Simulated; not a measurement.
# Fe2Ga5Sr3Br2, PBEsol with spin-orbit coupling: a self-consistent calculation at fixed positions

Program: an electronic-structure code (development build), plane waves with its own PAW datasets. The cell is a known structure type with other elements put in, at an estimated volume. It was generated, and needn't be a real material.

## Input

Lengths are in Å, energies in eV and positions fractional. Keys for the starting density, mixing and convergence are left out.

```yaml
crystal:
  lattice:
    - [0.0, 4.226062, 0.0]
    - [4.226062, 0.0, 0.0]
    - [2.113031, 2.113031, -13.57945]
  atoms:
    - { symbol: Fe, position: [0.42647, 0.42647, 0.14706] }
    - { symbol: Fe, position: [0.57353, 0.57353, 0.85294] }
    - { symbol: Ga, position: [0.08382, 0.58382, 0.83236] }
    - { symbol: Ga, position: [0.58382, 0.08382, 0.83236] }
    - { symbol: Ga, position: [0.91618, 0.41618, 0.16764] }
    - { symbol: Ga, position: [0.41618, 0.91618, 0.16764] }
    - { symbol: Sr, position: [0.14647, 0.14647, 0.70706] }
    - { symbol: Sr, position: [0.85353, 0.85353, 0.29294] }
    - { symbol: Br, position: [0.29987, 0.29987, 0.40026] }
    - { symbol: Br, position: [0.70013, 0.70013, 0.59974] }
    - { symbol: Sr, position: [0.0, 0.0, 0.0] }
    - { symbol: Ga, position: [0.5, 0.5, 0.0] }
kpoints:
  mp_grid: { grid: [4, 4, 2], shift: [0.0, 0.0, 0.5] }
magnetization:
  noncollinear: true
  spin_orbit: true
scf:
  occupations: { method: gaussian, width: 0.038 }
hamiltonian:
  pseudopotentials: { kind: paw_fr }
  xc: pbesol
basis:
  ecutwfc: 420
```

## Result

- Free energy: -43568.7064 eV per cell, -3630.7255 eV per atom (its zero depends on the PAW datasets)
- Energy extrapolated to zero smearing: -43568.7021 eV per cell
- Valence electrons: 141
- k-points at the start of the run: 10
- Spin: spinor wavefunctions, with every site's spin moment under 0.01 μB

Electrons near each atom are the smooth valence density's integral over a sphere (radii in Å: Fe 1.40, Ga 1.40, Sr 1.40, Br 1.40). The spheres may overlap, only waves up to 11 Å⁻¹ are summed, and the values aren't ionic charges.

| Atom | Electrons |
|---|---|
| Fe 1 | 17.08 |
| Fe 2 | 17.08 |
| Ga 3 | 12.76 |
| Ga 4 | 12.76 |
| Ga 5 | 12.76 |
| Ga 6 | 12.76 |
| Sr 7 | 8.23 |
| Sr 8 | 8.23 |
| Br 9 | 6.03 |
| Br 10 | 6.03 |
| Sr 11 | 8.22 |
| Ga 12 | 13.16 |

Long-wave Fourier components of the smooth valence density, as its integral over the cell times exp(-iG·r), in electrons:

| h k l | d, Å | Re | Im |
|---|---|---|---|
| 0 0 1 | 13.579 | 50.4 | 0.00 |
| 0 0 2 | 6.790 | -22.8 | 0.00 |
| 0 0 3 | 4.527 | -39.0 | 0.00 |
| 0 1 0 | 4.176 | -23.4 | 0.00 |
| 0 1 1 | 4.176 | -23.4 | 0.00 |
| 1 0 0 | 4.176 | -23.4 | 0.00 |
| 1 0 1 | 4.176 | -23.4 | 0.00 |
| 0 1 2 | 3.829 | -13.3 | 0.00 |
| 0 1 -1 | 3.829 | -13.3 | 0.00 |
| 1 0 2 | 3.829 | -13.3 | 0.00 |
| 1 0 -1 | 3.829 | -13.3 | 0.00 |
| 0 0 4 | 3.395 | -25.0 | 0.00 |
| 0 1 3 | 3.336 | 3.95 | 0.00 |
| 0 1 -2 | 3.336 | 3.95 | 0.00 |

This state isn't known to be the ground state.
